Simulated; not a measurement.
# YIr2Si2, LDA +U: a self-consistent calculation at fixed positions

Program: an electronic-structure code (development build), plane waves with its own PAW datasets. The cell is strained, with displaced atoms. It was generated, and needn't be a real material.

## Input

Lengths are in Å, energies in eV and positions fractional. Keys for the starting density, mixing and convergence are left out.

```yaml
crystal:
  lattice:
    - [0.017414, 3.926581, -0.002755]
    - [3.987917, 0.017414, 0.041496]
    - [1.951923, 1.975366, -4.783269]
  atoms:
    - { symbol: "Y", position: [0.993631, 0.028432, 0.961735] }
    - { symbol: Ir, position: [0.734961, 0.284402, 0.476769], spin: 1.0 }
    - { symbol: Ir, position: [0.213583, 0.801809, 0.516803], spin: 1.0 }
    - { symbol: Si, position: [0.426212, 0.379907, 0.215709] }
    - { symbol: Si, position: [0.581226, 0.664323, 0.744319] }
kpoints:
  mp_grid: { grid: [5, 5, 4], shift: [0.0, 0.5, 0.5] }
magnetization:
  spin_polarized: true
scf:
  occupations: { method: fermi_dirac }
  lower_state_search: "off"
hamiltonian:
  pseudopotentials: { kind: paw }
  xc: lda
  hubbard:
    projectors: all-electron-ortho-atomic
    sites: [{ species: Ir, l: d, u_eff: 1.3 }]
basis:
  ecutwfc: 420
```

## Result

- Free energy: -28292.0579 eV per cell, -5658.4116 eV per atom (its zero depends on the PAW datasets)
- Energy extrapolated to zero smearing: -28292.0352 eV per cell
- Valence electrons: 53
- k-points at the start of the run: 50
- Spin: collinear, with every site's spin moment under 0.01 μB

Electrons near each atom are the smooth valence density's integral over a sphere (radii in Å: Y 1.40, Ir 1.40, Si 1.40). The spheres may overlap, only waves up to 11 Å⁻¹ are summed, and the values aren't ionic charges.

| Atom | Electrons |
|---|---|
| Y 1 | 9.09 |
| Ir 2 | 16.59 |
| Ir 3 | 16.63 |
| Si 4 | 4.45 |
| Si 5 | 4.63 |

Long-wave Fourier components of the smooth valence density, as its integral over the cell times exp(-iG·r), in electrons:

| h k l | d, Å | Re | Im |
|---|---|---|---|
| 0 0 1 | 4.802 | -19.0 | 1.42 |
| 0 1 0 | 3.710 | 5.53 | -1.20 |
| 0 1 1 | 3.655 | -0.57 | 1.51 |
| 1 0 1 | 3.636 | 5.75 | 1.86 |
| 1 0 0 | 3.632 | 4.96 | 0.59 |
| 1 1 1 | 2.810 | -11.9 | 2.09 |
| 1 -1 0 | 2.785 | -10.4 | -6.55 |
| 0 1 -1 | 2.522 | 5.82 | -2.28 |
| 1 0 2 | 2.483 | 1.45 | 1.62 |
| 1 0 -1 | 2.479 | 1.34 | -1.31 |
| 0 1 2 | 2.471 | 9.09 | 0.14 |
| 1 1 0 | 2.440 | 19.7 | -2.30 |
| 1 -1 1 | 2.426 | 17.2 | 8.51 |
| 1 1 2 | 2.411 | 18.6 | 0.28 |

This state isn't known to be the ground state.
